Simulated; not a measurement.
# Os3Tb3Ga9, r2SCAN: a self-consistent calculation at fixed positions

Program: an electronic-structure code (development build), plane waves with its own PAW datasets. The cell is a slab in vacuum. It was generated, and needn't be a real material.

## Input

Lengths are in Å, energies in eV and positions fractional. Keys for the starting density, mixing and convergence are left out.

```yaml
crystal:
  lattice:
    - [9.041178, 0.0, 0.0]
    - [-0.01195, 6.375854, 0.0]
    - [0.0, 0.0, 19.62648612]
  atoms:
    - { symbol: Os, position: [0.146746, 0.515063, 0.44737577] }
    - { symbol: Os, position: [0.898819, 0.001076, 0.56240732] }
    - { symbol: Os, position: [0.647275, 0.502318, 0.4504473] }
    - { symbol: Tb, position: [0.648107, 0.001608, 0.4479056] }
    - { symbol: Tb, position: [0.390296, 0.504184, 0.56469915] }
    - { symbol: Tb, position: [0.138062, 0.997398, 0.45474424] }
    - { symbol: Ga, position: [0.394865, 0.008064, 0.56442595] }
    - { symbol: Ga, position: [0.67735, 0.283687, 0.56405697] }
    - { symbol: Ga, position: [0.893342, 0.293398, 0.46745397] }
    - { symbol: Ga, position: [0.890653, 0.716072, 0.46960336] }
    - { symbol: Ga, position: [0.674397, 0.708406, 0.56476852] }
    - { symbol: Ga, position: [0.393713, 0.7094, 0.43314471] }
    - { symbol: Ga, position: [0.105893, 0.708955, 0.56311458] }
    - { symbol: Ga, position: [0.10682, 0.27991, 0.56691178] }
    - { symbol: Ga, position: [0.397723, 0.293347, 0.43308822] }
kpoints:
  mp_grid: { grid: [2, 3, 1], shift: [0.0, 0.5, 0.0] }
magnetization:
  spin_polarized: false
scf:
  occupations: { method: fermi_dirac }
hamiltonian:
  pseudopotentials: { kind: paw }
  xc: r2scan
efield:
  axis: 3
  dipole_correction: true
basis:
  ecutwfc: 500
```

## Result

- Free energy: -98155.5762 eV per cell, -6543.7051 eV per atom (its zero depends on the PAW datasets)
- Energy extrapolated to zero smearing: -98155.2775 eV per cell
- Valence electrons: 222
- k-points at the start of the run: 4
- Spin: not polarised

Electrons near each atom are the smooth valence density's integral over a sphere (radii in Å: Os 1.40, Tb 1.40, Ga 1.40). The spheres may overlap, only waves up to 11 Å⁻¹ are summed, and the values aren't ionic charges.

| Atom | Electrons |
|---|---|
| Os 1 | 14.75 |
| Os 2 | 14.79 |
| Os 3 | 14.83 |
| Tb 4 | 16.82 |
| Tb 5 | 16.84 |
| Tb 6 | 16.86 |
| Ga 7 | 11.79 |
| Ga 8 | 12.03 |
| Ga 9 | 12.23 |
| Ga 10 | 12.31 |
| Ga 11 | 12.04 |
| Ga 12 | 12.13 |
| Ga 13 | 12.10 |
| Ga 14 | 12.03 |
| Ga 15 | 12.10 |

Long-wave Fourier components of the smooth valence density, as its integral over the cell times exp(-iG·r), in electrons:

| h k l | d, Å | Re | Im |
|---|---|---|---|
| 0 0 1 | 19.627 | -205 | 2.10 |
| 0 0 2 | 9.813 | 159 | -2.12 |
| 1 0 0 | 9.041 | -2.46 | -1.98 |
| 1 0 1 | 8.212 | -0.39 | 3.78 |
| 1 0 -1 | 8.212 | 2.04 | -2.21 |
| 1 0 2 | 6.649 | 5.33 | -2.31 |
| 1 0 -2 | 6.649 | 1.83 | 7.13 |
| 0 0 3 | 6.542 | -95.1 | -1.16 |
| 0 1 0 | 6.376 | -8.41 | 1.30 |
| 0 1 1 | 6.064 | 8.35 | 0.63 |
| 0 1 -1 | 6.064 | 6.66 | -3.33 |
| 0 1 2 | 5.346 | -6.56 | -1.87 |
| 0 1 -2 | 5.346 | -3.65 | 4.83 |
| 1 0 3 | 5.300 | -10.7 | -2.25 |

This state isn't known to be the ground state.
